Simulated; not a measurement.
# Na2Ge2Al2Cu2S2Fe2O2, r2SCAN: a self-consistent calculation at fixed positions

Program: an electronic-structure code (development build), plane waves with its own PAW datasets. The cell is a stack of two films. It was generated, and needn't be a real material.

## Input

Lengths are in Å, energies in eV and positions fractional. Keys for the starting density, mixing and convergence are left out.

```yaml
crystal:
  lattice:
    - [3.985802, -0.05561, -0.002005]
    - [0.111918, -7.636868, -0.053075]
    - [-0.004452, 0.058572, 8.829876]
  atoms:
    - { symbol: Na, position: [0.301168, 0.128282, 0.10961] }
    - { symbol: Na, position: [0.798063, 0.890693, 0.345104] }
    - { symbol: Ge, position: [0.288905, 0.722008, 0.116592] }
    - { symbol: Ge, position: [0.804875, 0.285421, 0.343236] }
    - { symbol: Al, position: [0.800709, 0.505087, 0.111508] }
    - { symbol: Al, position: [0.323247, 0.50693, 0.341206] }
    - { symbol: Cu, position: [0.232576, 0.869093, 0.843] }
    - { symbol: Cu, position: [0.731758, 0.859147, 0.620658] }
    - { symbol: S, position: [0.72822, 0.706631, 0.837656] }
    - { symbol: S, position: [0.230336, 0.022945, 0.620115] }
    - { symbol: Fe, position: [0.721655, 0.370384, 0.615202] }
    - { symbol: Fe, position: [0.225236, 0.360713, 0.83658] }
    - { symbol: O, position: [0.735696, 0.29239, 0.839859] }
    - { symbol: O, position: [0.223551, 0.440061, 0.6167] }
kpoints:
  mp_grid: { grid: [5, 3, 2], shift: [0.0, 0.5, 0.0] }
magnetization:
  spin_polarized: false
scf:
  occupations: { method: fermi_dirac }
  lower_state_search: "off"
hamiltonian:
  pseudopotentials: { kind: paw }
  xc: r2scan
basis:
  ecutwfc: 500
```

## Result

- Free energy: -37839.7522 eV per cell, -2702.8394 eV per atom (its zero depends on the PAW datasets)
- Energy extrapolated to zero smearing: -37839.5224 eV per cell
- Valence electrons: 146
- k-points at the start of the run: 16
- Spin: not polarised

Electrons near each atom are the smooth valence density's integral over a sphere (radii in Å: Na 1.40, Ge 1.40, Al 1.40, Cu 1.40, S 1.32, Fe 1.40, O 0.95). The spheres may overlap, only waves up to 11 Å⁻¹ are summed, and the values aren't ionic charges.

| Atom | Electrons |
|---|---|
| Na 1 | 8.25 |
| Na 2 | 8.34 |
| Ge 3 | 12.91 |
| Ge 4 | 12.98 |
| Al 5 | 1.96 |
| Al 6 | 1.95 |
| Cu 7 | 18.55 |
| Cu 8 | 18.57 |
| S 9 | 5.33 |
| S 10 | 5.28 |
| Fe 11 | 15.45 |
| Fe 12 | 15.37 |
| O 13 | 5.55 |
| O 14 | 5.56 |

Long-wave Fourier components of the smooth valence density, as its integral over the cell times exp(-iG·r), in electrons:

| h k l | d, Å | Re | Im |
|---|---|---|---|
| 0 0 1 | 8.829 | -4.26 | 32.2 |
| 0 1 0 | 7.634 | 3.30 | 1.05 |
| 0 1 -1 | 5.814 | 2.82 | 11.0 |
| 0 1 1 | 5.736 | -2.24 | 8.09 |
| 0 0 2 | 4.415 | -18.6 | -5.03 |
| 1 0 0 | 3.985 | 0.78 | -0.17 |
| 0 1 -2 | 3.844 | -11.5 | 1.89 |
| 0 2 0 | 3.817 | -24.7 | 60.4 |
| 0 1 2 | 3.799 | 11.0 | 2.82 |
| 1 0 -1 | 3.633 | -8.78 | -45.2 |
| 1 0 1 | 3.631 | 2.97 | -47.2 |
| 1 1 0 | 3.575 | 8.98 | -5.56 |
| 0 2 -1 | 3.521 | 30.9 | -26.9 |
| 1 -1 0 | 3.492 | -8.85 | 1.40 |

This state isn't known to be the ground state.
